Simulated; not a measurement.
# Cd3Br, PBEsol: a self-consistent calculation at fixed positions

Program: an electronic-structure code (development build), plane waves with its own PAW datasets. The cell is a known structure type with other elements put in, then strained and with its atoms displaced. It was generated, and needn't be a real material.

## Input

Lengths are in Å, energies in eV and positions fractional. Keys for the starting density, mixing and convergence are left out.

```yaml
crystal:
  lattice:
    - [4.444942, 0.010705, 0.008112]
    - [0.010705, 4.45684, 0.00918]
    - [0.008112, 0.00918, 4.458594]
  atoms:
    - { symbol: Cd, position: [0.989778, 0.491929, 0.499703] }
    - { symbol: Cd, position: [0.50216, 0.991314, 0.499041] }
    - { symbol: Cd, position: [0.503927, 0.500482, 0.983926] }
    - { symbol: Br, position: [0.007333, 0.001706, 0.993856] }
kpoints:
  mp_grid: { grid: [4, 4, 4], shift: [0.5, 0.0, 0.5] }
magnetization:
  spin_polarized: false
scf:
  occupations: { method: fermi_dirac }
  lower_state_search: "off"
hamiltonian:
  pseudopotentials: { kind: paw }
  xc: pbesol
basis:
  ecutwfc: 420
```

## Result

- Free energy: -27288.2791 eV per cell, -6822.0698 eV per atom (its zero depends on the PAW datasets)
- Energy extrapolated to zero smearing: -27288.2463 eV per cell
- Valence electrons: 67
- k-points at the start of the run: 32
- Spin: not polarised

Electrons near each atom are the smooth valence density's integral over a sphere (radii in Å: Cd 1.40, Br 1.40). The spheres may overlap, only waves up to 11 Å⁻¹ are summed, and the values aren't ionic charges.

| Atom | Electrons |
|---|---|
| Cd 1 | 18.69 |
| Cd 2 | 18.72 |
| Cd 3 | 18.69 |
| Br 4 | 6.06 |

Long-wave Fourier components of the smooth valence density, as its integral over the cell times exp(-iG·r), in electrons:

| h k l | d, Å | Re | Im |
|---|---|---|---|
| 0 0 1 | 4.458 | -11.9 | 1.70 |
| 0 1 0 | 4.457 | -11.8 | 0.07 |
| 1 0 0 | 4.445 | -11.8 | 1.47 |
| 0 1 1 | 3.159 | -10.7 | -1.39 |
| 1 1 0 | 3.155 | -10.7 | -2.73 |
| 1 0 1 | 3.154 | -10.6 | -2.11 |
| 0 1 -1 | 3.146 | -10.7 | 1.29 |
| 1 0 -1 | 3.142 | -10.6 | 0.34 |
| 1 -1 0 | 3.140 | -10.7 | 0.34 |
| 1 1 1 | 2.582 | 37.9 | 2.80 |
| 1 1 -1 | 2.569 | 37.6 | 0.03 |
| 1 -1 -1 | 2.567 | 37.7 | -2.36 |
| 1 -1 1 | 2.567 | 37.8 | 0.40 |
| 0 0 2 | 2.229 | 32.4 | 2.36 |

This state isn't known to be the ground state.
